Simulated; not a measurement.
# Er3P2O8, PBE: a self-consistent calculation at fixed positions

Program: an electronic-structure code (development build), plane waves with its own PAW datasets. The cell is a known structure type with other elements put in, at an estimated volume. It was generated, and needn't be a real material.

## Input

Lengths are in Å, energies in eV and positions fractional. Keys for the starting density, mixing and convergence are left out.

```yaml
crystal:
  lattice:
    - [5.299762, 0.0, 0.0]
    - [2.111646, 5.373729, 0.0]
    - [0.353785, 2.059089, 6.420702]
  atoms:
    - { symbol: Er, position: [0.0, 0.0, 0.0] }
    - { symbol: Er, position: [0.29117, 0.24661, 0.30896] }
    - { symbol: Er, position: [0.70883, 0.75339, 0.69104] }
    - { symbol: P, position: [0.34286, 0.35759, 0.74501] }
    - { symbol: P, position: [0.65714, 0.64241, 0.25499] }
    - { symbol: O, position: [0.8464, 0.3443, 0.3389] }
    - { symbol: O, position: [0.1536, 0.6557, 0.6611] }
    - { symbol: O, position: [0.3324, 0.6515, 0.1695] }
    - { symbol: O, position: [0.6676, 0.3485, 0.8305] }
    - { symbol: O, position: [0.2303, 0.2274, 0.0049] }
    - { symbol: O, position: [0.7697, 0.7726, 0.9951] }
    - { symbol: O, position: [0.3786, 0.1498, 0.6334] }
    - { symbol: O, position: [0.6214, 0.8502, 0.3666] }
kpoints:
  mp_grid: { grid: [4, 4, 3], shift: [0.5, 0.5, 0.0] }
magnetization:
  spin_polarized: false
scf:
  occupations: { method: fermi_dirac }
  lower_state_search: "off"
hamiltonian:
  pseudopotentials: { kind: paw }
  xc: pbe
basis:
  ecutwfc: 420
```

## Result

- Free energy: -42318.9759 eV per cell, -3255.3058 eV per atom (its zero depends on the PAW datasets)
- Energy extrapolated to zero smearing: -42318.1574 eV per cell
- Valence electrons: 124
- k-points at the start of the run: 24
- Spin: not polarised

Electrons near each atom are the smooth valence density's integral over a sphere (radii in Å: Er 1.40, P 1.39, O 0.95). The spheres may overlap, only waves up to 11 Å⁻¹ are summed, and the values aren't ionic charges.

| Atom | Electrons |
|---|---|
| Er 1 | 20.42 |
| Er 2 | 20.37 |
| Er 3 | 20.37 |
| P 4 | 7.37 |
| P 5 | 7.37 |
| O 6 | 5.81 |
| O 7 | 5.81 |
| O 8 | 5.70 |
| O 9 | 5.70 |
| O 10 | 5.77 |
| O 11 | 5.77 |
| O 12 | 5.94 |
| O 13 | 5.94 |

Long-wave Fourier components of the smooth valence density, as its integral over the cell times exp(-iG·r), in electrons:

| h k l | d, Å | Re | Im |
|---|---|---|---|
| 0 0 1 | 6.421 | 8.59 | 0.00 |
| 0 1 0 | 5.117 | 10.7 | 0.00 |
| 1 0 0 | 4.922 | -0.23 | 0.00 |
| 0 1 1 | 4.775 | -7.43 | 0.00 |
| 1 1 0 | 4.460 | -24.8 | 0.00 |
| 1 1 1 | 4.079 | 22.9 | 0.00 |
| 1 0 -1 | 4.037 | 43.3 | 0.00 |
| 1 0 1 | 3.788 | -1.62 | 0.00 |
| 0 1 -1 | 3.513 | 34.5 | 0.00 |
| 1 1 -1 | 3.353 | 31.2 | 0.00 |
| 0 0 2 | 3.210 | -11.1 | 0.00 |
| 0 1 2 | 3.194 | 48.6 | 0.00 |
| 1 -1 0 | 3.034 | 43.5 | 0.00 |
| 1 -1 -1 | 3.013 | 9.60 | 0.00 |

This state isn't known to be the ground state.
